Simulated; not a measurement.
# Sn2Ni2In8, PBE: a self-consistent calculation at fixed positions

Program: an electronic-structure code (development build), plane waves with its own PAW datasets. The cell is a known structure type with other elements put in, then strained and with its atoms displaced. It was generated, and needn't be a real material.

## Input

Lengths are in Å, energies in eV and positions fractional. Keys for the starting density, mixing and convergence are left out.

```yaml
crystal:
  lattice:
    - [4.728474, 0.000454, 0.001617]
    - [2.363374, -9.005957, -0.013489]
    - [-0.00261, -0.01213, -7.641166]
  atoms:
    - { symbol: Sn, position: [0.349892, 0.216144, 0.735991] }
    - { symbol: Sn, position: [0.629822, 0.76907, 0.233665] }
    - { symbol: Ni, position: [0.70683, 0.551113, 0.751508] }
    - { symbol: Ni, position: [0.270919, 0.466607, 0.23891] }
    - { symbol: In, position: [0.161154, 0.641049, 0.951108] }
    - { symbol: In, position: [0.76796, 0.364959, 0.501224] }
    - { symbol: In, position: [0.873131, 0.38145, 0.031504] }
    - { symbol: In, position: [0.268835, 0.634316, 0.562272] }
    - { symbol: In, position: [0.541756, 0.853282, 0.750215] }
    - { symbol: In, position: [0.418271, 0.173817, 0.221369] }
    - { symbol: In, position: [0.965297, 0.013354, 0.022692] }
    - { symbol: In, position: [0.966138, 0.995219, 0.495454] }
kpoints:
  mp_grid: { grid: [4, 2, 3], shift: [0.5, 0.0, 0.0] }
magnetization:
  spin_polarized: false
scf:
  occupations: { method: fermi_dirac, width: 0.0225 }
  lower_state_search: "off"
hamiltonian:
  pseudopotentials: { kind: paw }
  xc: pbe
basis:
  ecutwfc: 420
```

## Result

- Free energy: -68508.6600 eV per cell, -5709.0550 eV per atom (its zero depends on the PAW datasets)
- Energy extrapolated to zero smearing: -68508.6550 eV per cell
- Valence electrons: 168
- k-points at the start of the run: 12
- Spin: not polarised

Electrons near each atom are the smooth valence density's integral over a sphere (radii in Å: Sn 1.40, Ni 1.38, In 1.40). The spheres may overlap, only waves up to 11 Å⁻¹ are summed, and the values aren't ionic charges.

| Atom | Electrons |
|---|---|
| Sn 1 | 12.02 |
| Sn 2 | 11.97 |
| Ni 3 | 17.52 |
| Ni 4 | 17.29 |
| In 5 | 11.39 |
| In 6 | 11.39 |
| In 7 | 11.39 |
| In 8 | 11.45 |
| In 9 | 11.37 |
| In 10 | 11.38 |
| In 11 | 11.32 |
| In 12 | 11.30 |

Long-wave Fourier components of the smooth valence density, as its integral over the cell times exp(-iG·r), in electrons:

| h k l | d, Å | Re | Im |
|---|---|---|---|
| 0 1 0 | 9.006 | -24.8 | 1.44 |
| 0 0 1 | 7.641 | 3.65 | 4.06 |
| 0 1 1 | 5.836 | -12.2 | -1.54 |
| 0 1 -1 | 5.817 | 10.0 | 2.53 |
| 1 0 0 | 4.574 | -6.57 | -0.67 |
| 1 1 0 | 4.573 | 0.72 | -1.20 |
| 0 2 0 | 4.503 | 14.8 | -4.36 |
| 1 0 -1 | 3.927 | 23.0 | 1.93 |
| 1 1 1 | 3.924 | 13.0 | 3.10 |
| 1 1 -1 | 3.924 | -36.9 | -0.85 |
| 1 0 1 | 3.922 | -5.06 | -5.83 |
| 0 2 1 | 3.885 | 14.0 | -3.72 |
| 0 2 -1 | 3.874 | -12.2 | -1.68 |
| 0 0 2 | 3.821 | -17.6 | -15.5 |

This state isn't known to be the ground state.
